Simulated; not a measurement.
# Ni2Ho, revPBE: a self-consistent calculation at fixed positions

Program: an electronic-structure code (development build), plane waves with its own PAW datasets. The cell is a known structure type with other elements put in, at an estimated volume. It was generated, and needn't be a real material.

## Input

Lengths are in Å, energies in eV and positions fractional. Keys for the starting density, mixing and convergence are left out.

```yaml
crystal:
  lattice:
    - [3.89727569, 0.0, 0.0]
    - [-1.94863784, 3.37514221, 0.0]
    - [0.0, 0.0, 3.71213179]
  atoms:
    - { symbol: Ni, position: [0.3333, 0.6667, 0.5] }
    - { symbol: Ni, position: [0.6666, 0.3333, 0.5] }
    - { symbol: Ho, position: [0.0, 0.0, 0.0] }
kpoints:
  mp_grid: { grid: [5, 5, 5], shift: [0.0, 0.0, 0.5] }
magnetization:
  spin_polarized: false
scf:
  occupations: { method: cold, width: 0.0283 }
  lower_state_search: "off"
hamiltonian:
  pseudopotentials: { kind: paw }
  xc: revpbe
basis:
  ecutwfc: 420
```

## Result

- Free energy: -23011.8828 eV per cell, -7670.6276 eV per atom (its zero depends on the PAW datasets)
- Energy extrapolated to zero smearing: -23011.8818 eV per cell
- Valence electrons: 57
- k-points at the start of the run: 27
- Spin: not polarised

Electrons near each atom are the smooth valence density's integral over a sphere (radii in Å: Ni 1.38, Ho 1.40). The spheres may overlap, only waves up to 11 Å⁻¹ are summed, and the values aren't ionic charges.

| Atom | Electrons |
|---|---|
| Ni 1 | 17.94 |
| Ni 2 | 17.94 |
| Ho 3 | 19.00 |

Long-wave Fourier components of the smooth valence density, as its integral over the cell times exp(-iG·r), in electrons:

| h k l | d, Å | Re | Im |
|---|---|---|---|
| 0 0 1 | 3.712 | -14.4 | 0.00 |
| 0 1 0 | 3.375 | 0.30 | 0.00 |
| 1 0 0 | 3.375 | 0.29 | 0.00 |
| 1 -1 0 | 3.375 | 0.29 | 0.00 |
| 0 1 1 | 2.497 | 24.1 | 0.00 |
| 0 1 -1 | 2.497 | 24.1 | 0.00 |
| 1 -1 1 | 2.497 | 24.1 | 0.00 |
| 1 -1 -1 | 2.497 | 24.1 | 0.00 |
| 1 0 1 | 2.497 | 24.1 | 0.00 |
| 1 0 -1 | 2.497 | 24.1 | 0.00 |
| 1 1 0 | 1.949 | 29.6 | 0.01 |
| 1 -2 0 | 1.949 | 29.6 | 0.01 |
| 2 -1 0 | 1.949 | 29.6 | 0.01 |
| 0 0 2 | 1.856 | 28.0 | 0.00 |

A later search on this cell and these settings reached a state 6.2 meV per atom lower, so the state above isn't the ground state.
